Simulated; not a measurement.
# CuO2Ag2, PBE0: a self-consistent calculation at fixed positions

Program: an electronic-structure code (development build), plane waves with its own PAW datasets. The cell is a known structure type with other elements put in, at an estimated volume. It was generated, and needn't be a real material.

## Input

Lengths are in Å, energies in eV and positions fractional. Keys for the starting density, mixing and convergence are left out.

```yaml
crystal:
  lattice:
    - [0.0, 2.954678, 0.0]
    - [4.474431, 0.0, 0.0]
    - [2.237215, 1.477339, -4.861058]
  atoms:
    - { symbol: Cu, position: [0.0, 0.0, 0.0], spin: 1.0 }
    - { symbol: O, position: [0.3627, 0.8627, 0.2746] }
    - { symbol: O, position: [0.6373, 0.1373, 0.7254] }
    - { symbol: Ag, position: [0.35758, 0.35758, 0.28484] }
    - { symbol: Ag, position: [0.64242, 0.64242, 0.71516] }
kpoints:
  mp_grid: { grid: [6, 5, 4], shift: [0, 0, 0] }
magnetization:
  spin_polarized: true
scf:
  occupations: { method: fermi_dirac, width: 0.1351 }
hamiltonian:
  pseudopotentials: { kind: paw }
  xc: pbe0
basis:
  ecutwfc: 420
```

## Result

- Free energy: -22941.2296 eV per cell, -4588.2459 eV per atom (its zero depends on the PAW datasets)
- Energy extrapolated to zero smearing: -22941.2268 eV per cell
- Valence electrons: 69
- k-points at the start of the run: 62
- Spin: collinear
- Total spin moment of the cell: about 1.0 μB

Electrons near each atom are the smooth valence density's integral over a sphere (radii in Å: Cu 1.40, O 0.95, Ag 1.40). The spheres may overlap, only waves up to 11 Å⁻¹ are summed, and the values aren't ionic charges. The spin moments are the program's own, from other spheres that don't overlap.

| Atom | Electrons | Spin moment, μB |
|---|---|---|
| Cu 1 | 18.88 | 0.67 |
| O 2 | 5.64 | 0.17 |
| O 3 | 5.64 | 0.17 |
| Ag 4 | 18.02 | 0.01 |
| Ag 5 | 18.02 | 0.01 |

Long-wave Fourier components of the smooth valence density, as its integral over the cell times exp(-iG·r), in electrons:

| h k l | d, Å | Re | Im |
|---|---|---|---|
| 0 0 1 | 4.861 | 8.22 | 0.00 |
| 0 1 0 | 4.065 | 4.03 | 0.00 |
| 0 1 1 | 4.065 | 4.03 | 0.00 |
| 1 0 0 | 2.827 | -6.69 | 0.00 |
| 1 0 1 | 2.827 | -6.69 | 0.00 |
| 0 1 2 | 2.625 | 27.0 | 0.00 |
| 0 1 -1 | 2.625 | 27.0 | 0.00 |
| 1 1 1 | 2.466 | 27.0 | 0.00 |
| 1 -1 0 | 2.466 | 27.0 | 0.00 |
| 0 0 2 | 2.430 | -13.4 | 0.00 |
| 0 2 1 | 2.237 | 38.8 | 0.00 |
| 1 1 0 | 2.199 | 9.15 | 0.00 |
| 1 1 2 | 2.199 | 9.15 | 0.00 |
| 1 -1 1 | 2.199 | 9.15 | 0.00 |

This state isn't known to be the ground state.
